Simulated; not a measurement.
# C2N2Br2H10, r2SCAN: a self-consistent calculation at fixed positions

Program: an electronic-structure code (development build), plane waves with its own PAW datasets. The cell is strained, with displaced atoms. It was generated, and needn't be a real material.

## Input

Lengths are in Å, energies in eV and positions fractional. Keys for the starting density, mixing and convergence are left out.

```yaml
crystal:
  lattice:
    - [-0.014412, 4.89498, -0.021005]
    - [7.822355, -2.470417, -0.063912]
    - [1.02205, 0.017971, -4.86703]
  atoms:
    - { symbol: C, position: [0.482141, 0.948419, 0.616332] }
    - { symbol: C, position: [0.544199, 0.057885, 0.367426] }
    - { symbol: "N", position: [0.375348, 0.752924, 0.641771] }
    - { symbol: "N", position: [0.630621, 0.245928, 0.370649] }
    - { symbol: Br, position: [0.153233, 0.292272, 0.830146] }
    - { symbol: Br, position: [0.838478, 0.692087, 0.154652] }
    - { symbol: H, position: [0.625654, 0.96175, 0.733243] }
    - { symbol: H, position: [0.720738, 0.048098, 0.24702] }
    - { symbol: H, position: [0.390212, 0.02984, 0.278902] }
    - { symbol: H, position: [0.294289, 0.943715, 0.793976] }
    - { symbol: H, position: [0.356319, 0.68445, 0.833046] }
    - { symbol: H, position: [0.669317, 0.336782, 0.132326] }
    - { symbol: H, position: [0.530179, 0.712025, 0.515596] }
    - { symbol: H, position: [0.826039, 0.294119, 0.477753] }
    - { symbol: H, position: [0.484789, 0.295795, 0.429759] }
    - { symbol: H, position: [0.195865, 0.719354, 0.510193] }
kpoints:
  mp_grid: { grid: [4, 3, 4], shift: [0.5, 0.0, 0.5] }
magnetization:
  spin_polarized: false
scf:
  occupations: { method: gaussian, width: 0.0249 }
  lower_state_search: "off"
hamiltonian:
  pseudopotentials: { kind: paw }
  xc: r2scan
basis:
  ecutwfc: 500
```

## Result

- Free energy: -7019.7305 eV per cell, -438.7332 eV per atom (its zero depends on the PAW datasets)
- Energy extrapolated to zero smearing: -7019.7305 eV per cell
- Valence electrons: 42
- k-points at the start of the run: 24
- Spin: not polarised

Electrons near each atom are the smooth valence density's integral over a sphere (radii in Å: C 1.06, N 1.02, Br 1.40, H 0.66). The spheres may overlap, only waves up to 11 Å⁻¹ are summed, and the values aren't ionic charges.

| Atom | Electrons |
|---|---|
| C 1 | 5.03 |
| C 2 | 5.28 |
| N 3 | 5.51 |
| N 4 | 5.47 |
| Br 5 | 6.09 |
| Br 6 | 6.08 |
| H 7 | 1.17 |
| H 8 | 0.89 |
| H 9 | 1.24 |
| H 10 | 0.71 |
| H 11 | 0.99 |
| H 12 | 0.61 |
| H 13 | 0.75 |
| H 14 | 0.79 |
| H 15 | 1.00 |
| H 16 | 0.80 |

Long-wave Fourier components of the smooth valence density, as its integral over the cell times exp(-iG·r), in electrons:

| h k l | d, Å | Re | Im |
|---|---|---|---|
| 0 1 0 | 7.633 | 5.04 | -0.18 |
| 0 0 1 | 4.857 | -6.75 | 0.10 |
| 1 -1 0 | 4.671 | -9.46 | 0.57 |
| 1 0 0 | 4.651 | -9.71 | 0.93 |
| 0 1 1 | 4.566 | -7.74 | 0.63 |
| 0 2 0 | 3.816 | -10.4 | -0.54 |
| 0 1 -1 | 3.749 | -2.21 | 0.20 |
| 1 -2 0 | 3.541 | -6.28 | 0.79 |
| 1 1 0 | 3.514 | -5.47 | -0.39 |
| 1 0 1 | 3.490 | 21.0 | -0.02 |
| 1 -1 -1 | 3.468 | 20.4 | -1.11 |
| 0 2 1 | 3.374 | -5.90 | -1.05 |
| 1 -1 1 | 3.274 | -0.14 | -0.33 |
| 1 0 -1 | 3.242 | -1.44 | -0.42 |

This state isn't known to be the ground state.
